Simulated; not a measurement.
# Sr2TiO4, r2SCAN +U: a self-consistent calculation at fixed positions

Program: an electronic-structure code (development build), plane waves with its own PAW datasets. The cell matches entry 1517788 of the Crystallography Open Database, at 0.965 times its volume per atom.

## Input

Lengths are in Å, energies in eV and positions fractional. Keys for the starting density, mixing and convergence are left out.

```yaml
crystal:
  lattice:
    - [-1.91905886, 1.91905886, 6.22557714]
    - [1.91905886, -1.91905886, 6.22557714]
    - [1.91905886, 1.91905886, -6.22557714]
  atoms:
    - { symbol: Sr, position: [0.355, 0.355, 0.0] }
    - { symbol: Sr, position: [0.645, 0.645, 0.0] }
    - { symbol: Ti, position: [0.0, 0.0, 0.0] }
    - { symbol: O, position: [0.5, 0.0, 0.5] }
    - { symbol: O, position: [0.0, 0.5, 0.5] }
    - { symbol: O, position: [0.152, 0.152, 0.0] }
    - { symbol: O, position: [0.848, 0.848, 0.0] }
kpoints:
  mp_grid: { grid: [5, 5, 7], shift: [0.0, 0.0, 0.0] }
magnetization:
  spin_polarized: true
scf:
  occupations: { method: tetrahedron }
hamiltonian:
  pseudopotentials: { kind: paw }
  xc: r2scan
  hubbard:
    projectors: all-electron-ortho-atomic
    sites:
      - { species: Ti, l: d, u_eff: 6.19 }
      - { species: O, l: p, u_eff: 5.69 }
basis:
  ecutwfc: 500
```

## Result

- Free energy: -11889.8104 eV per cell, -1698.5443 eV per atom (its zero depends on the PAW datasets)
- Valence electrons: 56
- k-points at the start of the run: 54
- Spin: collinear, with every site's spin moment under 0.01 μB

Electrons near each atom are the smooth valence density's integral over a sphere (radii in Å: Sr 1.40, Ti 1.40, O 0.95). The spheres may overlap, only waves up to 11 Å⁻¹ are summed, and the values aren't ionic charges.

| Atom | Electrons |
|---|---|
| Sr 1 | 8.07 |
| Sr 2 | 8.07 |
| Ti 3 | 12.23 |
| O 4 | 5.95 |
| O 5 | 5.95 |
| O 6 | 5.83 |
| O 7 | 5.83 |

Long-wave Fourier components of the smooth valence density, as its integral over the cell times exp(-iG·r), in electrons:

| h k l | d, Å | Re | Im |
|---|---|---|---|
| 1 1 -1 | 6.226 | 13.9 | 0.00 |
| 1 0 -1 | 3.668 | 6.94 | 0.00 |
| 0 1 0 | 3.668 | 6.94 | 0.00 |
| 0 1 -1 | 3.668 | 6.94 | 0.00 |
| 1 0 0 | 3.668 | 6.94 | 0.00 |
| 2 2 -2 | 3.113 | 0.60 | 0.00 |
| 1 2 -2 | 2.818 | 5.89 | 0.00 |
| 1 2 -1 | 2.818 | 5.89 | 0.00 |
| 2 1 -2 | 2.818 | 5.89 | 0.00 |
| 2 1 -1 | 2.818 | 5.89 | 0.00 |
| 1 -1 0 | 2.714 | 14.7 | 0.00 |
| 0 0 1 | 2.714 | 14.7 | 0.00 |
| 1 1 -2 | 2.488 | -6.69 | 0.00 |
| 2 0 -1 | 2.488 | -6.69 | 0.00 |

This state isn't known to be the ground state.
